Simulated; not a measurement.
# P6Sr6, PBEsol: a self-consistent calculation at fixed positions

Program: an electronic-structure code (development build), plane waves with its own PAW datasets. The cell is a known structure type with other elements put in, at an estimated volume, with no exact symmetry. It was generated, and needn't be a real material.

## Input

Lengths are in Å, energies in eV and positions fractional. Keys for the starting density, mixing and convergence are left out.

```yaml
crystal:
  lattice:
    - [4.03968105, 7.12649391, 0.02564104]
    - [-3.97248848, 7.08770017, 0.02349141]
    - [0.00161172, 0.02127855, 6.15486611]
  atoms:
    - { symbol: P, position: [0.339379, 0.323321, 0.214865] }
    - { symbol: P, position: [0.324921, 0.329663, 0.828624] }
    - { symbol: P, position: [0.653018, 0.662176, 0.200217] }
    - { symbol: P, position: [0.677014, 0.671242, 0.79586] }
    - { symbol: P, position: [0.988084, 0.00833, 0.324398] }
    - { symbol: P, position: [0.01546, 0.003222, 0.688377] }
    - { symbol: Sr, position: [0.300884, 0.69234, 0.004522] }
    - { symbol: Sr, position: [0.716295, 0.974783, 0.001881] }
    - { symbol: Sr, position: [0.002715, 0.302042, 0.992664] }
    - { symbol: Sr, position: [0.631341, 0.365401, 0.475182] }
    - { symbol: Sr, position: [0.35501, 0.008193, 0.509358] }
    - { symbol: Sr, position: [0.993409, 0.618798, 0.522102] }
kpoints:
  mp_grid: { grid: [3, 3, 3], shift: [0.0, 0.5, 0.0] }
magnetization:
  spin_polarized: false
scf:
  occupations: { method: fermi_dirac }
  lower_state_search: "off"
hamiltonian:
  pseudopotentials: { kind: paw }
  xc: pbesol
basis:
  ecutwfc: 420
```

## Result

- Free energy: -25405.8016 eV per cell, -2117.1501 eV per atom (its zero depends on the PAW datasets)
- Energy extrapolated to zero smearing: -25405.7970 eV per cell
- Valence electrons: 90
- k-points at the start of the run: 14
- Spin: not polarised

Electrons near each atom are the smooth valence density's integral over a sphere (radii in Å: P 1.39, Sr 1.40). The spheres may overlap, only waves up to 11 Å⁻¹ are summed, and the values aren't ionic charges.

| Atom | Electrons |
|---|---|
| P 1 | 4.44 |
| P 2 | 4.44 |
| P 3 | 4.39 |
| P 4 | 4.41 |
| P 5 | 4.51 |
| P 6 | 4.52 |
| Sr 7 | 8.06 |
| Sr 8 | 8.06 |
| Sr 9 | 8.09 |
| Sr 10 | 8.04 |
| Sr 11 | 8.05 |
| Sr 12 | 8.03 |

Long-wave Fourier components of the smooth valence density, as its integral over the cell times exp(-iG·r), in electrons:

| h k l | d, Å | Re | Im |
|---|---|---|---|
| 1 1 0 | 7.107 | -1.26 | -1.12 |
| 1 0 0 | 7.008 | 1.48 | -0.22 |
| 0 1 0 | 6.951 | -0.39 | -0.31 |
| 0 0 1 | 6.155 | 2.10 | 0.14 |
| 1 1 1 | 4.668 | 0.43 | -1.63 |
| 1 1 -1 | 4.637 | -0.76 | 4.03 |
| 1 0 1 | 4.633 | 1.45 | 2.68 |
| 1 0 -1 | 4.616 | -0.77 | -2.87 |
| 0 1 1 | 4.615 | -1.64 | 2.16 |
| 0 1 -1 | 4.601 | 1.34 | 0.97 |
| 2 1 0 | 4.095 | -1.86 | -0.73 |
| 1 2 0 | 4.061 | -0.38 | -0.35 |
| 1 -1 0 | 4.006 | 1.93 | 0.38 |
| 2 2 0 | 3.553 | 3.12 | -0.30 |

This state isn't known to be the ground state.
